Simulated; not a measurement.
# Re2Ga2Si2, HSE06: a self-consistent calculation at fixed positions

Program: an electronic-structure code (development build), plane waves with its own PAW datasets. The cell is strained, with displaced atoms. It was generated, and needn't be a real material.

## Input

Lengths are in Å, energies in eV and positions fractional. Keys for the starting density, mixing and convergence are left out.

```yaml
crystal:
  lattice:
    - [3.178559, -0.023761, 0.008547]
    - [-0.023761, 3.173461, 0.027534]
    - [0.021551, 0.069425, 8.074641]
  atoms:
    - { symbol: Re, position: [0.740847, 0.7605, 0.728666], spin: 2.0 }
    - { symbol: Re, position: [0.24235, 0.291071, 0.278501], spin: 2.0 }
    - { symbol: Ga, position: [0.258894, 0.247141, 0.903923], spin: 0.0 }
    - { symbol: Ga, position: [0.727588, 0.787042, 0.089226], spin: 0.0 }
    - { symbol: Si, position: [0.763849, 0.69346, 0.436064], spin: 0.0 }
    - { symbol: Si, position: [0.216959, 0.215682, 0.569894], spin: 0.0 }
kpoints:
  mp_grid: { grid: [3, 3, 1], shift: [0, 0, 0] }
magnetization:
  spin_polarized: true
scf:
  occupations: { method: fermi_dirac }
hamiltonian:
  pseudopotentials: { kind: paw }
  xc: hse06
basis:
  ecutwfc: 420
```

## Result

The hybrid ran on the mesh above. Its free energy and density were then corrected to a 6×6×3 mesh, by adding the change that a PBE run showed between the two meshes.

- Free energy: -30579.3783 eV per cell, -5096.5630 eV per atom (its zero depends on the PAW datasets)
- Valence electrons: 64
- k-points at the start of the run: 5
- Spin: collinear, with every site's spin moment under 0.01 μB

Electrons near each atom are the smooth valence density's integral over a sphere (radii in Å: Re 1.40, Ga 1.40, Si 1.40). The spheres may overlap, only waves up to 11 Å⁻¹ are summed, and the values aren't ionic charges.

| Atom | Electrons |
|---|---|
| Re 1 | 14.02 |
| Re 2 | 13.98 |
| Ga 3 | 12.42 |
| Ga 4 | 12.32 |
| Si 5 | 4.26 |
| Si 6 | 4.24 |

Long-wave Fourier components of the smooth valence density, as its integral over the cell times exp(-iG·r), in electrons:

| h k l | d, Å | Re | Im |
|---|---|---|---|
| 0 0 1 | 8.074 | 9.97 | 0.64 |
| 0 0 2 | 4.037 | -9.31 | 1.19 |
| 1 0 0 | 3.178 | -1.53 | -0.06 |
| 0 1 0 | 3.173 | 0.47 | -0.01 |
| 0 1 1 | 2.971 | -2.91 | 2.24 |
| 1 0 1 | 2.963 | -7.20 | 0.08 |
| 1 0 -1 | 2.952 | 3.58 | 0.89 |
| 0 1 -1 | 2.936 | 7.48 | -1.50 |
| 0 0 3 | 2.691 | 3.22 | -0.61 |
| 0 1 2 | 2.516 | 20.1 | -2.39 |
| 1 0 2 | 2.504 | 17.7 | 1.23 |
| 1 0 -2 | 2.490 | -18.7 | -0.30 |
| 0 1 -2 | 2.474 | -16.0 | 2.68 |
| 1 -1 0 | 2.263 | 26.2 | 4.47 |

This state isn't known to be the ground state.
